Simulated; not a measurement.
# RbO6, revPBE: a self-consistent calculation at fixed positions

Program: an electronic-structure code (development build), plane waves with its own PAW datasets. The system is an isolated atom, molecule or cluster in a periodic box.

## Input

Lengths are in Å, energies in eV and positions fractional. Keys for the starting density, mixing and convergence are left out.

```yaml
crystal:
  lattice:
    - [12.601635, 0.0, 0.0]
    - [0.0, 12.48737, 0.0]
    - [0.0, 0.0, 13.165067]
  atoms:
    - { symbol: Rb, position: [0.499587201, 0.501381663, 0.497776943] }
    - { symbol: O, position: [0.651157054, 0.357399643, 0.449505207] }
    - { symbol: O, position: [0.598568311, 0.647964974, 0.387969156] }
    - { symbol: O, position: [0.348842946, 0.642250729, 0.552366951] }
    - { symbol: O, position: [0.390279459, 0.352035026, 0.604645265] }
    - { symbol: O, position: [0.600221951, 0.565149991, 0.666086646] }
    - { symbol: O, position: [0.395329186, 0.443176151, 0.333913354] }
kpoints:
  mp_grid: { grid: [1, 1, 1], shift: [0.0, 0.0, 0.0] }
magnetization:
  spin_polarized: false
scf:
  occupations: { method: fermi_dirac }
  lower_state_search: "off"
hamiltonian:
  pseudopotentials: { kind: paw }
  xc: revpbe
total_charge: -1
basis:
  ecutwfc: 420
```

## Result

- Free energy: -6657.2468 eV per cell, -951.0353 eV per atom (its zero depends on the PAW datasets)
- Energy extrapolated to zero smearing: -6656.4055 eV per cell
- Valence electrons: 46
- k-points at the start of the run: 1
- Spin: not polarised

Electrons near each atom are the smooth valence density's integral over a sphere (radii in Å: Rb 1.40, O 0.95). The spheres may overlap, only waves up to 11 Å⁻¹ are summed, and the values aren't ionic charges.

| Atom | Electrons |
|---|---|
| Rb 1 | 7.49 |
| O 2 | 5.14 |
| O 3 | 5.14 |
| O 4 | 5.14 |
| O 5 | 5.14 |
| O 6 | 5.14 |
| O 7 | 5.14 |

Long-wave Fourier components of the smooth valence density, as its integral over the cell times exp(-iG·r), in electrons:

| h k l | d, Å | Re | Im |
|---|---|---|---|
| 0 0 1 | 13.165 | -35.4 | -0.27 |
| 1 0 0 | 12.602 | -34.6 | -0.49 |
| 0 1 0 | 12.487 | -34.3 | 0.36 |
| 1 0 1 | 9.103 | 27.9 | 0.75 |
| 1 0 -1 | 9.103 | 25.0 | 0.11 |
| 0 1 1 | 9.060 | 25.1 | 0.25 |
| 0 1 -1 | 9.060 | 26.7 | -0.34 |
| 1 1 0 | 8.870 | 25.6 | -0.12 |
| 1 -1 0 | 8.870 | 27.5 | 0.95 |
| 1 1 1 | 7.356 | -20.3 | -0.49 |
| 1 1 -1 | 7.356 | -22.4 | 0.31 |
| 1 -1 1 | 7.356 | -17.8 | -0.70 |
| 1 -1 -1 | 7.356 | -19.8 | -0.40 |
| 0 0 2 | 6.582 | 13.0 | 0.21 |

This state isn't known to be the ground state.
